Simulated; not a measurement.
# P6Li2Dy2, PBE +U: a self-consistent calculation at fixed positions

Program: an electronic-structure code (development build), plane waves with its own PAW datasets. The cell is a known structure type with other elements put in, at an estimated volume. It was generated, and needn't be a real material.

## Input

Lengths are in Å, energies in eV and positions fractional. Keys for the starting density, mixing and convergence are left out.

```yaml
crystal:
  lattice:
    - [8.61398776, 0.0, 0.0]
    - [0.0, 4.30699388, 0.0]
    - [0.0, 0.0, 4.30699388]
  atoms:
    - { symbol: P, position: [0.25, 0.0, 0.0] }
    - { symbol: P, position: [0.75, 0.0, 0.0] }
    - { symbol: P, position: [0.0, 0.5, 0.0] }
    - { symbol: P, position: [0.5, 0.5, 0.0] }
    - { symbol: P, position: [0.0, 0.0, 0.5] }
    - { symbol: P, position: [0.5, 0.0, 0.5] }
    - { symbol: Li, position: [0.0, 0.0, 0.0] }
    - { symbol: Li, position: [0.5, 0.0, 0.0] }
    - { symbol: Dy, position: [0.25, 0.5, 0.5], spin: 5.0 }
    - { symbol: Dy, position: [0.75, 0.5, 0.5], spin: -5.0 }
kpoints:
  mp_grid: { grid: [2, 4, 4], shift: [0.5, 0.0, 0.0] }
magnetization:
  spin_polarized: true
scf:
  occupations: { method: fermi_dirac, width: 0.0459 }
hamiltonian:
  pseudopotentials: { kind: paw }
  xc: pbe
  hubbard:
    projectors: all-electron-ortho-atomic
    sites: [{ species: Dy, l: f, u_eff: 7.42 }]
basis:
  ecutwfc: 420
```

## Result

- Free energy: -26153.5544 eV per cell, -2615.3554 eV per atom (its zero depends on the PAW datasets)
- Energy extrapolated to zero smearing: -26153.5381 eV per cell
- Valence electrons: 76
- k-points at the start of the run: 16 (the crystal's symmetry wasn't imposed)
- Spin: collinear
- Total spin moment of the cell: about 0.0 μB

Electrons near each atom are the smooth valence density's integral over a sphere (radii in Å: P 1.39, Li 1.40, Dy 1.40). The spheres may overlap, only waves up to 11 Å⁻¹ are summed, and the values aren't ionic charges. The spin moments are the program's own, from other spheres that don't overlap.

| Atom | Electrons | Spin moment, μB |
|---|---|---|
| P 1 | 4.43 | -0.01 |
| P 2 | 4.43 | 0.01 |
| P 3 | 4.41 | 0.00 |
| P 4 | 4.41 | 0.00 |
| P 5 | 4.41 | 0.00 |
| P 6 | 4.41 | 0.00 |
| Li 7 | 4.55 | 0.00 |
| Li 8 | 4.55 | 0.00 |
| Dy 9 | 17.67 | 5.03 |
| Dy 10 | 17.67 | -5.03 |

Long-wave Fourier components of the smooth valence density, as its integral over the cell times exp(-iG·r), in electrons:

| h k l | d, Å | Re | Im |
|---|---|---|---|
| 0 0 1 | 4.307 | -19.8 | 0.00 |
| 0 1 0 | 4.307 | -19.9 | 0.00 |
| 2 0 0 | 4.307 | -19.9 | 0.00 |
| 0 1 1 | 3.046 | 25.4 | 0.00 |
| 0 1 -1 | 3.046 | 25.4 | 0.00 |
| 2 0 1 | 3.046 | 25.3 | 0.00 |
| 2 0 -1 | 3.046 | 25.3 | 0.00 |
| 2 1 0 | 3.046 | 25.3 | 0.00 |
| 2 -1 0 | 3.046 | 25.3 | 0.00 |
| 2 1 1 | 2.487 | -24.1 | 0.00 |
| 2 1 -1 | 2.487 | -24.1 | 0.00 |
| 2 -1 1 | 2.487 | -24.1 | 0.00 |
| 2 -1 -1 | 2.487 | -24.1 | 0.00 |
| 0 0 2 | 2.154 | 24.7 | 0.00 |

This state isn't known to be the ground state. An open f shell has many self-consistent states, and a run often ends in a higher one.
